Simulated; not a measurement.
# Tm2S2, PBE +U: a self-consistent calculation at fixed positions

Program: an electronic-structure code (development build), plane waves with its own PAW datasets. The cell is a known structure type with other elements put in, at an estimated volume. It was generated, and needn't be a real material.

## Input

Lengths are in Å, energies in eV and positions fractional. Keys for the starting density, mixing and convergence are left out.

```yaml
crystal:
  lattice:
    - [5.75180833, 2.87590416, 2.87590416]
    - [2.87590416, 5.75180833, 2.87590416]
    - [2.87590416, 2.87590416, 5.75180833]
  atoms:
    - { symbol: Tm, position: [0.0, 0.0, 0.0], spin: 1.0 }
    - { symbol: Tm, position: [0.5, 0.5, 0.5], spin: -1.0 }
    - { symbol: S, position: [0.25, 0.25, 0.25] }
    - { symbol: S, position: [0.75, 0.75, 0.75] }
kpoints:
  mp_grid: { grid: [5, 5, 5], shift: [0.5, 0.5, 0.5] }
magnetization:
  spin_polarized: true
scf:
  occupations: { method: gaussian, width: 0.027 }
hamiltonian:
  pseudopotentials: { kind: paw }
  xc: pbe
  hubbard:
    projectors: all-electron-ortho-atomic
    sites: [{ species: Tm, l: f, u_eff: 5.79 }]
basis:
  ecutwfc: 420
```

## Result

- Free energy: -27634.7991 eV per cell, -6908.6998 eV per atom (its zero depends on the PAW datasets)
- Energy extrapolated to zero smearing: -27634.7991 eV per cell
- Valence electrons: 58
- k-points at the start of the run: 63 (the crystal's symmetry wasn't imposed)
- Spin: collinear
- Total spin moment of the cell: about 0.0 μB

Electrons near each atom are the smooth valence density's integral over a sphere (radii in Å: Tm 1.40, S 1.32). The spheres may overlap, only waves up to 11 Å⁻¹ are summed, and the values aren't ionic charges. The spin moments are the program's own, from other spheres that don't overlap.

| Atom | Electrons | Spin moment, μB |
|---|---|---|
| Tm 1 | 20.92 | 1.01 |
| Tm 2 | 20.92 | -1.01 |
| S 3 | 5.38 | 0.00 |
| S 4 | 5.38 | 0.00 |

Long-wave Fourier components of the smooth valence density, as its integral over the cell times exp(-iG·r), in electrons:

| h k l | d, Å | Re | Im |
|---|---|---|---|
| 1 0 1 | 3.321 | 27.2 | 0.00 |
| 0 1 1 | 3.321 | 27.2 | 0.00 |
| 1 1 0 | 3.321 | 27.2 | 0.00 |
| 2 2 2 | 3.321 | 27.2 | 0.00 |
| 1 1 2 | 2.876 | 36.1 | 0.00 |
| 1 2 1 | 2.876 | 36.1 | 0.00 |
| 2 1 1 | 2.876 | 36.1 | 0.00 |
| 1 -1 0 | 2.034 | 25.6 | 0.00 |
| 0 1 -1 | 2.034 | 25.6 | 0.00 |
| 1 0 -1 | 2.034 | 25.6 | 0.00 |
| 2 3 3 | 2.034 | 25.6 | 0.00 |
| 3 2 3 | 2.034 | 25.6 | 0.00 |
| 3 3 2 | 2.034 | 25.6 | 0.00 |
| 0 0 2 | 1.734 | 19.6 | 0.00 |

This state isn't known to be the ground state. An open f shell has many self-consistent states, and a run often ends in a higher one.
